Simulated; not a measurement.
# Mg3F12K4, r2SCAN: a self-consistent calculation at fixed positions

Program: an electronic-structure code (development build), plane waves with its own PAW datasets. The cell is a crystal's, with a point defect. It was generated, and needn't be a real material.

## Input

Lengths are in Å, energies in eV and positions fractional. Keys for the starting density, mixing and convergence are left out.

```yaml
crystal:
  lattice:
    - [3.97800497, 3.97800497, 0.0]
    - [-3.97800497, 3.97800497, 0.0]
    - [0.0, 0.0, 7.95600994]
  atoms:
    - { symbol: Mg, position: [0.0, 0.0, 0.5] }
    - { symbol: Mg, position: [0.5, 0.5, 0.0] }
    - { symbol: Mg, position: [0.5, 0.5, 0.5] }
    - { symbol: F, position: [0.253927798, 0.746072202, 0.0], spin: 0.1667 }
    - { symbol: F, position: [0.25, 0.75, 0.5] }
    - { symbol: F, position: [0.746072202, 0.253927798, 0.0], spin: 0.1667 }
    - { symbol: F, position: [0.75, 0.25, 0.5] }
    - { symbol: F, position: [0.253927798, 0.253927798, 0.0], spin: 0.1667 }
    - { symbol: F, position: [0.25, 0.25, 0.5] }
    - { symbol: F, position: [0.746072202, 0.746072202, 0.0], spin: 0.1667 }
    - { symbol: F, position: [0.75, 0.75, 0.5] }
    - { symbol: F, position: [0.0, 0.0, 0.253927798], spin: 0.1667 }
    - { symbol: F, position: [0.0, 0.0, 0.746072202], spin: 0.1667 }
    - { symbol: F, position: [0.5, 0.5, 0.25] }
    - { symbol: F, position: [0.5, 0.5, 0.75] }
    - { symbol: K, position: [0.5, 0.0, 0.25] }
    - { symbol: K, position: [0.5, 0.0, 0.75] }
    - { symbol: K, position: [0.0, 0.5, 0.25] }
    - { symbol: K, position: [0.0, 0.5, 0.75] }
kpoints:
  mp_grid: { grid: [3, 3, 3], shift: [0.5, 0.5, 0.0] }
magnetization:
  spin_polarized: true
scf:
  occupations: { method: fermi_dirac, width: 0.0124 }
hamiltonian:
  pseudopotentials: { kind: paw }
  xc: r2scan
basis:
  ecutwfc: 500
total_charge: -1
```

## Result

- Free energy: -21687.0667 eV per cell, -1141.4246 eV per atom (its zero depends on the PAW datasets)
- Energy extrapolated to zero smearing: -21687.0626 eV per cell
- Valence electrons: 151
- k-points at the start of the run: 14 (the crystal's symmetry wasn't imposed)
- Spin: collinear
- Total spin moment of the cell: about 1.0 μB

Electrons near each atom are the smooth valence density's integral over a sphere (radii in Å: Mg 1.40, F 0.96, K 1.40). The spheres may overlap, only waves up to 11 Å⁻¹ are summed, and the values aren't ionic charges. The spin moments are the program's own, from other spheres that don't overlap.

| Atom | Electrons | Spin moment, μB |
|---|---|---|
| Mg 1 | 10.03 | 0.00 |
| Mg 2 | 10.13 | 0.00 |
| Mg 3 | 9.93 | 0.00 |
| F 4 | 6.67 | 0.20 |
| F 5 | 6.80 | 0.00 |
| F 6 | 6.67 | 0.20 |
| F 7 | 6.80 | 0.00 |
| F 8 | 6.67 | 0.20 |
| F 9 | 6.80 | 0.00 |
| F 10 | 6.67 | 0.20 |
| F 11 | 6.80 | 0.00 |
| F 12 | 6.72 | 0.08 |
| F 13 | 6.72 | 0.08 |
| F 14 | 6.80 | 0.00 |
| F 15 | 6.80 | 0.00 |
| K 16 | 7.87 | 0.00 |
| K 17 | 7.87 | 0.00 |
| K 18 | 7.87 | 0.00 |
| K 19 | 7.87 | 0.00 |

Long-wave Fourier components of the smooth valence density, as its integral over the cell times exp(-iG·r), in electrons:

| h k l | d, Å | Re | Im |
|---|---|---|---|
| 0 0 1 | 7.956 | -9.40 | 0.00 |
| 0 1 0 | 5.626 | -9.10 | 0.00 |
| 1 0 0 | 5.626 | -9.11 | 0.00 |
| 0 1 1 | 4.593 | -9.12 | 0.00 |
| 0 1 -1 | 4.593 | -9.12 | 0.00 |
| 1 0 1 | 4.593 | -9.11 | 0.00 |
| 1 0 -1 | 4.593 | -9.11 | 0.00 |
| 0 0 2 | 3.978 | 23.4 | 0.00 |
| 1 1 0 | 3.978 | 23.7 | 0.00 |
| 1 -1 0 | 3.978 | 23.7 | 0.00 |
| 1 1 1 | 3.558 | -7.74 | 0.00 |
| 1 1 -1 | 3.558 | -7.74 | 0.00 |
| 1 -1 1 | 3.558 | -7.74 | 0.00 |
| 1 -1 -1 | 3.558 | -7.74 | 0.00 |

This state isn't known to be the ground state.
